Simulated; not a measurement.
# Fe4B4, revPBE: a self-consistent calculation at fixed positions

Program: an electronic-structure code (development build), plane waves with its own PAW datasets. The cell matches entry 9008944 of the Crystallography Open Database, at 1.019 times its volume per atom.

## Input

Lengths are in Å, energies in eV and positions fractional. Keys for the starting density, mixing and convergence are left out.

```yaml
crystal:
  lattice:
    - [4.07898826, 0.0, 0.0]
    - [0.0, 5.53023451, 0.0]
    - [0.0, 0.0, 2.96489006]
  atoms:
    - { symbol: Fe, position: [0.125, 0.18, 0.25] }
    - { symbol: Fe, position: [0.875, 0.82, 0.75] }
    - { symbol: Fe, position: [0.625, 0.32, 0.75] }
    - { symbol: Fe, position: [0.375, 0.68, 0.25] }
    - { symbol: B, position: [0.61, 0.04, 0.25] }
    - { symbol: B, position: [0.39, 0.96, 0.75] }
    - { symbol: B, position: [0.11, 0.46, 0.75] }
    - { symbol: B, position: [0.89, 0.54, 0.25] }
kpoints:
  mp_grid: { grid: [5, 3, 6], shift: [0.0, 0.5, 0.5] }
magnetization:
  spin_polarized: false
scf:
  occupations: { method: fermi_dirac, width: 0.0529 }
  lower_state_search: "off"
hamiltonian:
  pseudopotentials: { kind: paw }
  xc: revpbe
basis:
  ecutwfc: 420
```

## Result

- Free energy: -18564.4258 eV per cell, -2320.5532 eV per atom (its zero depends on the PAW datasets)
- Energy extrapolated to zero smearing: -18564.3567 eV per cell
- Valence electrons: 76
- k-points at the start of the run: 18
- Spin: not polarised

Electrons near each atom are the smooth valence density's integral over a sphere (radii in Å: Fe 1.40, B 1.15). The spheres may overlap, only waves up to 11 Å⁻¹ are summed, and the values aren't ionic charges.

| Atom | Electrons |
|---|---|
| Fe 1 | 16.39 |
| Fe 2 | 16.39 |
| Fe 3 | 16.39 |
| Fe 4 | 16.39 |
| B 5 | 3.34 |
| B 6 | 3.34 |
| B 7 | 3.34 |
| B 8 | 3.34 |

Long-wave Fourier components of the smooth valence density, as its integral over the cell times exp(-iG·r), in electrons:

| h k l | d, Å | Re | Im |
|---|---|---|---|
| 1 1 0 | 3.283 | 9.81 | 0.00 |
| 1 -1 0 | 3.283 | 9.81 | 0.00 |
| 0 2 0 | 2.765 | -23.6 | 0.00 |
| 1 0 1 | 2.398 | -25.6 | 0.00 |
| 1 0 -1 | 2.398 | 25.6 | 0.00 |
| 1 2 0 | 2.289 | -19.6 | 0.00 |
| 1 -2 0 | 2.289 | 19.6 | 0.00 |
| 1 1 1 | 2.200 | -22.8 | 0.00 |
| 1 1 -1 | 2.200 | 22.8 | 0.00 |
| 1 -1 1 | 2.200 | 22.8 | 0.00 |
| 1 -1 -1 | 2.200 | -22.8 | 0.00 |
| 2 0 0 | 2.039 | 0.45 | 0.00 |
| 0 2 1 | 2.022 | -27.1 | 0.00 |
| 0 2 -1 | 2.022 | 27.1 | 0.00 |

This state isn't known to be the ground state.
